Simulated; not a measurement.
# MgN2Be2, PBEsol: a self-consistent calculation at fixed positions

Program: an electronic-structure code (development build), plane waves with its own PAW datasets. The cell is strained, with displaced atoms. It was generated, and needn't be a real material.

## Input

Lengths are in Å, energies in eV and positions fractional. Keys for the starting density, mixing and convergence are left out.

```yaml
crystal:
  lattice:
    - [1.456931, 2.611823, -0.030341]
    - [-1.531613, 2.654941, -0.058564]
    - [0.048591, -0.088371, 5.330209]
  atoms:
    - { symbol: Mg, position: [0.042806, 0.032912, 0.005183] }
    - { symbol: "N", position: [0.363881, 0.221017, 0.282357] }
    - { symbol: "N", position: [0.704583, 0.660056, 0.784513] }
    - { symbol: Be, position: [0.464217, 0.241211, 0.628085] }
    - { symbol: Be, position: [0.665578, 0.655052, 0.3765] }
kpoints:
  mp_grid: { grid: [7, 7, 4], shift: [0.0, 0.5, 0.0] }
magnetization:
  spin_polarized: false
scf:
  occupations: { method: fermi_dirac, width: 0.0718 }
  lower_state_search: "off"
hamiltonian:
  pseudopotentials: { kind: paw }
  xc: pbesol
basis:
  ecutwfc: 420
```

## Result

- Free energy: -2853.7020 eV per cell, -570.7404 eV per atom (its zero depends on the PAW datasets)
- Energy extrapolated to zero smearing: -2853.7020 eV per cell
- Valence electrons: 24
- k-points at the start of the run: 99
- Spin: not polarised

Electrons near each atom are the smooth valence density's integral over a sphere (radii in Å: Mg 1.40, N 1.02, Be 1.31). The spheres may overlap, only waves up to 11 Å⁻¹ are summed, and the values aren't ionic charges.

| Atom | Electrons |
|---|---|
| Mg 1 | 9.87 |
| N 2 | 5.05 |
| N 3 | 4.95 |
| Be 4 | 2.76 |
| Be 5 | 3.13 |

Long-wave Fourier components of the smooth valence density, as the integral over the cell of the density times exp(-iG·r), in electrons:

| h k l | d, Å | Re | Im |
|---|---|---|---|
| 0 0 1 | 5.327 | 6.90 | -0.23 |
| 0 0 2 | 2.664 | 0.91 | 2.20 |
| 1 1 0 | 2.631 | 0.92 | -3.85 |
| 0 1 0 | 2.630 | 5.36 | -1.88 |
| 1 0 0 | 2.567 | 3.03 | -0.95 |
| 1 1 -1 | 2.391 | 2.95 | -4.11 |
| 0 1 -1 | 2.389 | 10.6 | 1.80 |
| 1 1 1 | 2.329 | 8.67 | -3.18 |
| 0 1 1 | 2.329 | 1.28 | -2.26 |
| 1 0 -1 | 2.313 | 10.8 | -1.53 |
| 1 0 1 | 2.312 | 2.19 | -0.11 |
| 1 1 -2 | 1.904 | 7.40 | -0.64 |
| 0 1 -2 | 1.902 | 6.10 | -0.21 |
| 1 0 -2 | 1.849 | 7.09 | -0.74 |

This state isn't known to be the ground state.
